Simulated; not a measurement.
# ScRh3, PBE: a self-consistent calculation at fixed positions

Program: an electronic-structure code (development build), plane waves with its own PAW datasets. The cell is strained, with displaced atoms. It was generated, and needn't be a real material.

## Input

Lengths are in Å, energies in eV and positions fractional. Keys for the starting density, mixing and convergence are left out.

```yaml
crystal:
  lattice:
    - [3.886766, -0.017733, 0.076278]
    - [-0.017733, 3.760393, 0.056463]
    - [0.076278, 0.056463, 3.836831]
  atoms:
    - { symbol: Sc, position: [0.987992, 0.982629, 0.975728] }
    - { symbol: Rh, position: [0.989567, 0.497433, 0.503471], spin: 1, spin_axis: [0.86126, 0.44604, 0.24349] }
    - { symbol: Rh, position: [0.515636, 0.004811, 0.485126], spin: 1, spin_axis: [0.72671, -0.52038, 0.44844] }
    - { symbol: Rh, position: [0.511767, 0.509421, 0.006363], spin: 1, spin_axis: [-0.04854, 0.06226, -0.99688] }
kpoints:
  mp_grid: { grid: [5, 5, 5], shift: [0.5, 0.0, 0.5] }
magnetization:
  noncollinear: true
  spin_orbit: false
scf:
  occupations: { method: cold, width: 0.0268 }
hamiltonian:
  pseudopotentials: { kind: paw }
  xc: pbe
basis:
  ecutwfc: 420
```

## Result

- Free energy: -21346.4041 eV per cell, -5336.6010 eV per atom (its zero depends on the PAW datasets)
- Energy extrapolated to zero smearing: -21346.4041 eV per cell
- Valence electrons: 62
- k-points at the start of the run: 125
- Spin: spinor wavefunctions, with every site's spin moment under 0.01 μB

Electrons near each atom are the smooth valence density's integral over a sphere (radii in Å: Sc 1.40, Rh 1.40). The spheres may overlap, only waves up to 11 Å⁻¹ are summed, and the values aren't ionic charges.

| Atom | Electrons |
|---|---|
| Sc 1 | 10.14 |
| Rh 2 | 16.53 |
| Rh 3 | 16.53 |
| Rh 4 | 16.53 |

Long-wave Fourier components of the smooth valence density, as the integral over the cell of the density times exp(-iG·r), in electrons:

| h k l | d, Å | Re | Im |
|---|---|---|---|
| 1 0 0 | 3.884 | -5.00 | 3.64 |
| 0 0 1 | 3.833 | -5.07 | -0.24 |
| 0 1 0 | 3.759 | -5.00 | 1.00 |
| 1 0 1 | 2.784 | -4.16 | 2.02 |
| 0 1 1 | 2.725 | -4.11 | 1.82 |
| 1 -1 0 | 2.715 | -3.94 | -0.16 |
| 1 1 0 | 2.688 | -4.00 | 0.23 |
| 1 0 -1 | 2.676 | -4.07 | -2.80 |
| 0 1 -1 | 2.644 | -3.80 | 1.48 |
| 1 1 1 | 2.253 | 28.0 | 0.40 |
| 1 -1 1 | 2.222 | 27.8 | 0.54 |
| 1 -1 -1 | 2.209 | 27.4 | -1.35 |
| 1 1 -1 | 2.152 | 26.4 | -1.42 |
| 2 0 0 | 1.942 | 22.6 | -0.75 |

This state isn't known to be the ground state.
